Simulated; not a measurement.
# CdMgC2S6Cl, r2SCAN: a self-consistent calculation at fixed positions

Program: an electronic-structure code (development build), plane waves with its own PAW datasets. The cell is a crystal's, with a point defect. It was generated, and needn't be a real material.

## Input

Lengths are in Å, energies in eV and positions fractional. Keys for the starting density, mixing and convergence are left out.

```yaml
crystal:
  lattice:
    - [2.867148, 5.292206, 0.085808]
    - [-3.00365, 5.371016, -0.079096]
    - [0.22548, -3.550178, 6.533261]
  atoms:
    - { symbol: Cd, position: [0.057094, 0.997859, 0.014808] }
    - { symbol: Mg, position: [0.510786, 0.449032, 0.495417] }
    - { symbol: C, position: [0.206323, 0.293312, 0.703348] }
    - { symbol: C, position: [0.796582, 0.708403, 0.255979] }
    - { symbol: S, position: [0.747593, 0.713667, 0.796807] }
    - { symbol: S, position: [0.279282, 0.784464, 0.791041] }
    - { symbol: S, position: [0.74939, 0.380892, 0.868355] }
    - { symbol: S, position: [0.267291, 0.214597, 0.145951] }
    - { symbol: S, position: [0.708278, 0.21068, 0.182243] }
    - { symbol: S, position: [0.24529, 0.647774, 0.127065] }
    - { symbol: Cl, position: [0.991051, 0.549214, 0.521794] }
kpoints:
  mp_grid: { grid: [4, 4, 3], shift: [0.5, 0.5, 0.0] }
magnetization:
  spin_polarized: true
scf:
  occupations: { method: fermi_dirac }
hamiltonian:
  pseudopotentials: { kind: paw }
  xc: r2scan
total_charge: 1
basis:
  ecutwfc: 500
```

## Result

- Free energy: -17201.9656 eV per cell, -1563.8151 eV per atom (its zero depends on the PAW datasets)
- Energy extrapolated to zero smearing: -17201.8503 eV per cell
- Valence electrons: 80
- k-points at the start of the run: 24
- Spin: collinear
- Total spin moment of the cell: about 1.9 μB

Electrons near each atom are the smooth valence density's integral over a sphere (radii in Å: Cd 1.40, Mg 1.40, C 1.06, S 1.32, Cl 1.28). The spheres may overlap, only waves up to 11 Å⁻¹ are summed, and the values aren't ionic charges. The spin moments are the program's own, from other spheres that don't overlap.

| Atom | Electrons | Spin moment, μB |
|---|---|---|
| Cd 1 | 19.95 | -0.01 |
| Mg 2 | 8.85 | 0.01 |
| C 3 | 3.00 | 0.80 |
| C 4 | 2.94 | 0.85 |
| S 5 | 5.13 | -0.12 |
| S 6 | 5.51 | 0.04 |
| S 7 | 5.11 | -0.01 |
| S 8 | 5.57 | -0.02 |
| S 9 | 5.20 | -0.03 |
| S 10 | 5.18 | -0.17 |
| Cl 11 | 6.21 | -0.01 |

Long-wave Fourier components of the smooth valence density, as its integral over the cell times exp(-iG·r), in electrons:

| h k l | d, Å | Re | Im |
|---|---|---|---|
| 0 0 1 | 6.528 | 16.7 | -0.15 |
| 1 1 -1 | 5.140 | 9.07 | -6.78 |
| 1 0 0 | 4.978 | 12.1 | -5.30 |
| 0 1 0 | 4.963 | -1.57 | -0.24 |
| 1 1 0 | 4.686 | 18.0 | -3.76 |
| 0 1 -1 | 4.683 | 31.3 | 4.59 |
| 1 0 -1 | 4.422 | 17.6 | -6.41 |
| 1 0 1 | 3.616 | 16.2 | -6.31 |
| 1 1 -2 | 3.601 | 14.9 | -1.70 |
| 0 1 1 | 3.480 | 20.1 | -2.64 |
| 0 0 2 | 3.264 | 12.4 | -6.35 |
| 0 1 -2 | 3.202 | 8.42 | -0.09 |
| 1 1 1 | 3.160 | 17.2 | -9.47 |
| 1 2 -1 | 3.075 | 16.6 | 0.96 |

This state isn't known to be the ground state.
